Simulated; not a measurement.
# Cs2Ho2Cu2S6, r2SCAN: a self-consistent calculation at fixed positions

Program: an electronic-structure code (development build), plane waves with its own PAW datasets. The cell is a known structure type with other elements put in, at an estimated volume. It was generated, and needn't be a real material.

## Input

Lengths are in Å, energies in eV and positions fractional. Keys for the starting density, mixing and convergence are left out.

```yaml
crystal:
  lattice:
    - [4.068071, 0.0, 0.0]
    - [2.034035, -7.715675, 0.0]
    - [0.0, 0.0, -10.502208]
  atoms:
    - { symbol: Cs, position: [0.74058, 0.51884, 0.75] }
    - { symbol: Cs, position: [0.25942, 0.48116, 0.25] }
    - { symbol: Ho, position: [0.0, 0.0, 0.0] }
    - { symbol: Ho, position: [0.0, 0.0, 0.5] }
    - { symbol: Cu, position: [0.46459, 0.07082, 0.75] }
    - { symbol: Cu, position: [0.53541, 0.92918, 0.25] }
    - { symbol: S, position: [0.05358, 0.89284, 0.75] }
    - { symbol: S, position: [0.94642, 0.10716, 0.25] }
    - { symbol: S, position: [0.38467, 0.23066, 0.94237] }
    - { symbol: S, position: [0.61533, 0.76934, 0.44237] }
    - { symbol: S, position: [0.61533, 0.76934, 0.05763] }
    - { symbol: S, position: [0.38467, 0.23066, 0.55763] }
kpoints:
  mp_grid: { grid: [5, 3, 2], shift: [0.0, 0.5, 0.0] }
magnetization:
  spin_polarized: false
scf:
  occupations: { method: fermi_dirac, width: 0.0559 }
  lower_state_search: standard
hamiltonian:
  pseudopotentials: { kind: paw }
  xc: r2scan
total_charge: -2
basis:
  ecutwfc: 500
```

## Result

- Free energy: -52729.1644 eV per cell, -4394.0970 eV per atom (its zero depends on the PAW datasets)
- Energy extrapolated to zero smearing: -52728.9862 eV per cell
- Valence electrons: 136
- k-points at the start of the run: 16
- Spin: not polarised

Electrons near each atom are the smooth valence density's integral over a sphere (radii in Å: Cs 1.40, Ho 1.40, Cu 1.40, S 1.32). The spheres may overlap, only waves up to 11 Å⁻¹ are summed, and the values aren't ionic charges.

| Atom | Electrons |
|---|---|
| Cs 1 | 6.72 |
| Cs 2 | 6.72 |
| Ho 3 | 18.91 |
| Ho 4 | 18.91 |
| Cu 5 | 18.58 |
| Cu 6 | 18.58 |
| S 7 | 5.45 |
| S 8 | 5.45 |
| S 9 | 5.41 |
| S 10 | 5.41 |
| S 11 | 5.41 |
| S 12 | 5.41 |

Long-wave Fourier components of the smooth valence density, as its integral over the cell times exp(-iG·r), in electrons:

| h k l | d, Å | Re | Im |
|---|---|---|---|
| 0 1 0 | 7.716 | 67.7 | 0.00 |
| 0 1 1 | 6.218 | 14.5 | 0.00 |
| 0 1 -1 | 6.218 | -14.5 | 0.00 |
| 0 0 2 | 5.251 | -6.34 | 0.00 |
| 0 1 2 | 4.341 | 8.08 | 0.00 |
| 0 1 -2 | 4.341 | 8.08 | 0.00 |
| 1 0 0 | 3.934 | -4.77 | 0.00 |
| 1 1 0 | 3.934 | -4.77 | 0.00 |
| 0 2 0 | 3.858 | 46.7 | 0.00 |
| 1 0 1 | 3.684 | 4.33 | 0.00 |
| 1 0 -1 | 3.684 | -4.33 | 0.00 |
| 1 1 1 | 3.684 | -4.34 | 0.00 |
| 1 1 -1 | 3.684 | 4.34 | 0.00 |
| 0 2 1 | 3.621 | 20.6 | 0.00 |

This state isn't known to be the ground state.
